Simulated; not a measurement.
# Sm3Au3Tl3, a composed functional: a self-consistent calculation at fixed positions

Program: an electronic-structure code (development build), plane waves with its own PAW datasets. The cell is a known structure type with other elements put in, then strained and with its atoms displaced. It was generated, and needn't be a real material.

## Input

Lengths are in Å, energies in eV and positions fractional. Keys for the starting density, mixing and convergence are left out.

```yaml
crystal:
  lattice:
    - [7.751999, -0.189866, -0.063806]
    - [-4.040428, 6.773597, 0.037447]
    - [-0.031481, 0.003159, 3.75253]
  atoms:
    - { symbol: Sm, position: [0.581467, 0.998861, 0.517514] }
    - { symbol: Sm, position: [0.409064, 0.42608, 0.473036] }
    - { symbol: Sm, position: [0.984048, 0.570803, 0.519186] }
    - { symbol: Au, position: [0.992513, 0.008583, 0.494625] }
    - { symbol: Tl, position: [0.25806, 0.008157, 0.999248] }
    - { symbol: Tl, position: [0.747026, 0.74704, 0.975827] }
    - { symbol: Tl, position: [0.994492, 0.251201, 0.993973] }
    - { symbol: Au, position: [0.337956, 0.675026, 0.004117] }
    - { symbol: Au, position: [0.679951, 0.337289, 0.000913] }
kpoints:
  mp_grid: { grid: [3, 3, 5], shift: [0.0, 0.0, 0.5] }
magnetization:
  spin_polarized: false
scf:
  occupations: { method: fermi_dirac }
  lower_state_search: "off"
hamiltonian:
  pseudopotentials: { kind: paw }
  xc: { exchange: rpbe, correlation: pbe }
basis:
  ecutwfc: 420
```

## Result

- Free energy: -98621.8910 eV per cell, -10957.9879 eV per atom (its zero depends on the PAW datasets)
- Energy extrapolated to zero smearing: -98620.7774 eV per cell
- Valence electrons: 144
- k-points at the start of the run: 23
- Spin: not polarised

Electrons near each atom are the smooth valence density's integral over a sphere (radii in Å: Sm 1.40, Au 1.40, Tl 1.40). The spheres may overlap, only waves up to 11 Å⁻¹ are summed, and the values aren't ionic charges.

| Atom | Electrons |
|---|---|
| Sm 1 | 13.83 |
| Sm 2 | 13.80 |
| Sm 3 | 13.84 |
| Au 4 | 18.15 |
| Tl 5 | 11.49 |
| Tl 6 | 11.56 |
| Tl 7 | 11.58 |
| Au 8 | 18.04 |
| Au 9 | 18.06 |

Long-wave Fourier components of the smooth valence density, as its integral over the cell times exp(-iG·r), in electrons:

| h k l | d, Å | Re | Im |
|---|---|---|---|
| 1 -1 0 | 6.846 | -0.58 | 3.22 |
| 0 1 0 | 6.673 | 0.34 | -0.99 |
| 1 0 0 | 6.560 | 1.36 | 2.79 |
| 1 -2 0 | 3.942 | 20.3 | 3.01 |
| 2 -1 0 | 3.872 | 21.0 | -4.53 |
| 1 1 0 | 3.778 | 18.6 | -2.46 |
| 0 0 1 | 3.752 | 8.06 | 1.40 |
| 2 -2 0 | 3.423 | 12.8 | 4.66 |
| 0 2 0 | 3.336 | 12.9 | -0.94 |
| 1 -1 -1 | 3.312 | -12.3 | 0.71 |
| 2 0 0 | 3.280 | 9.28 | 6.15 |
| 1 0 -1 | 3.276 | -8.07 | -1.85 |
| 0 1 1 | 3.272 | -12.0 | 1.97 |
| 1 -1 1 | 3.269 | -11.7 | -4.38 |

This state isn't known to be the ground state.
